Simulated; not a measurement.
# NaErO2, CAM-B3LYP: a self-consistent calculation at fixed positions

Program: an electronic-structure code (development build), plane waves with its own PAW datasets. The cell matches entry 1533716 of the Crystallography Open Database, at 1.048 times its volume per atom.

## Input

Lengths are in Å, energies in eV and positions fractional. Keys for the starting density, mixing and convergence are left out.

```yaml
crystal:
  lattice:
    - [1.7185823, 0.9922195, 5.61807105]
    - [-1.7185823, 0.9922195, 5.61807105]
    - [0.0, -1.98444915, 5.61807105]
  atoms:
    - { symbol: Na, position: [0.5, 0.5, 0.5] }
    - { symbol: Er, position: [0.0, 0.0, 0.0], spin: 3.0 }
    - { symbol: O, position: [0.264, 0.264, 0.264] }
    - { symbol: O, position: [0.736, 0.736, 0.736] }
kpoints:
  mp_grid: { grid: [6, 6, 6], shift: [0, 0, 0] }
magnetization:
  spin_polarized: true
scf:
  occupations: { method: fermi_dirac }
hamiltonian:
  pseudopotentials: { kind: paw }
  xc: cam_b3lyp
basis:
  ecutwfc: 420
```

## Result

- Free energy: -14746.1890 eV per cell, -3686.5472 eV per atom (its zero depends on the PAW datasets)
- Energy extrapolated to zero smearing: -14746.1890 eV per cell
- Valence electrons: 43
- k-points at the start of the run: 32
- Spin: collinear
- Total spin moment of the cell: about 3.0 μB

Electrons near each atom are the smooth valence density's integral over a sphere (radii in Å: Na 1.40, Er 1.40, O 0.95). The spheres may overlap, only waves up to 11 Å⁻¹ are summed, and the values aren't ionic charges. The spin moments are the program's own, from other spheres that don't overlap.

| Atom | Electrons | Spin moment, μB |
|---|---|---|
| Na 1 | 8.30 | 0.00 |
| Er 2 | 19.93 | 2.97 |
| O 3 | 5.71 | 0.00 |
| O 4 | 5.71 | 0.00 |

Long-wave Fourier components of the smooth valence density, as the integral over the cell of the density times exp(-iG·r), in electrons:

| h k l | d, Å | Re | Im |
|---|---|---|---|
| 1 1 1 | 5.618 | 13.8 | 0.00 |
| 0 1 0 | 2.931 | 6.73 | 0.00 |
| 1 0 0 | 2.931 | 6.73 | 0.00 |
| 0 0 1 | 2.931 | 6.73 | 0.00 |
| 2 2 2 | 2.809 | 12.7 | 0.00 |
| 0 1 1 | 2.807 | 11.5 | 0.00 |
| 1 0 1 | 2.807 | 11.5 | 0.00 |
| 1 1 0 | 2.807 | 11.5 | 0.00 |
| 1 2 1 | 2.431 | 25.7 | 0.00 |
| 1 1 2 | 2.431 | 25.7 | 0.00 |
| 2 1 1 | 2.431 | 25.7 | 0.00 |
| 1 2 2 | 2.231 | 2.64 | 0.00 |
| 2 1 2 | 2.231 | 2.64 | 0.00 |
| 2 2 1 | 2.231 | 2.64 | 0.00 |

This state isn't known to be the ground state. A hybrid can settle in a wrong state on a partly filled d or f shell, so these values are doubtful.
